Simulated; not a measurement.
# V2F4, r2SCAN: a self-consistent calculation at fixed positions

Program: an electronic-structure code (development build), plane waves with its own PAW datasets. The cell is a known structure type with other elements put in, at an estimated volume. It was generated, and needn't be a real material.

## Input

Lengths are in Å, energies in eV and positions fractional. Keys for the starting density, mixing and convergence are left out.

```yaml
crystal:
  lattice:
    - [4.93637623, 0.0, 0.0]
    - [0.0, 4.93637623, 0.0]
    - [0.0, 0.0, 3.24493519]
  atoms:
    - { symbol: V, position: [0.0, 0.0, 0.0], spin: 3.0 }
    - { symbol: V, position: [0.5, 0.5, 0.5], spin: 3.0 }
    - { symbol: F, position: [0.304, 0.304, 0.0] }
    - { symbol: F, position: [0.696, 0.696, 0.0] }
    - { symbol: F, position: [0.804, 0.196, 0.5] }
    - { symbol: F, position: [0.196, 0.804, 0.5] }
kpoints:
  mp_grid: { grid: [4, 4, 6], shift: [0.5, 0.5, 0.5] }
magnetization:
  spin_polarized: true
scf:
  occupations: { method: fermi_dirac }
hamiltonian:
  pseudopotentials: { kind: paw }
  xc: r2scan
basis:
  ecutwfc: 500
```

## Result

- Free energy: -9079.6929 eV per cell, -1513.2822 eV per atom (its zero depends on the PAW datasets)
- Energy extrapolated to zero smearing: -9079.6929 eV per cell
- Valence electrons: 54
- k-points at the start of the run: 9
- Spin: collinear
- Total spin moment of the cell: about 6.0 μB

Electrons near each atom are the smooth valence density's integral over a sphere (radii in Å: V 1.40, F 0.96). The spheres may overlap, only waves up to 11 Å⁻¹ are summed, and the values aren't ionic charges. The spin moments are the program's own, from other spheres that don't overlap.

| Atom | Electrons | Spin moment, μB |
|---|---|---|
| V 1 | 12.06 | 2.32 |
| V 2 | 12.06 | 2.32 |
| F 3 | 6.76 | 0.03 |
| F 4 | 6.76 | 0.03 |
| F 5 | 6.76 | 0.03 |
| F 6 | 6.76 | 0.03 |

Long-wave Fourier components of the smooth valence density, as its integral over the cell times exp(-iG·r), in electrons:

| h k l | d, Å | Re | Im |
|---|---|---|---|
| 1 1 0 | 3.490 | 20.8 | 0.00 |
| 1 -1 0 | 3.490 | 20.8 | 0.00 |
| 0 1 1 | 2.712 | 8.71 | 0.00 |
| 0 1 -1 | 2.712 | 8.71 | 0.00 |
| 1 0 1 | 2.712 | 8.71 | 0.00 |
| 1 0 -1 | 2.712 | 8.71 | 0.00 |
| 0 2 0 | 2.468 | -0.58 | 0.00 |
| 2 0 0 | 2.468 | -0.58 | 0.00 |
| 1 1 1 | 2.377 | -16.8 | 0.00 |
| 1 1 -1 | 2.377 | -16.8 | 0.00 |
| 1 -1 1 | 2.377 | 16.8 | 0.00 |
| 1 -1 -1 | 2.377 | 16.8 | 0.00 |
| 1 2 0 | 2.208 | 10.5 | 0.00 |
| 1 -2 0 | 2.208 | -10.5 | 0.00 |

This state isn't known to be the ground state.
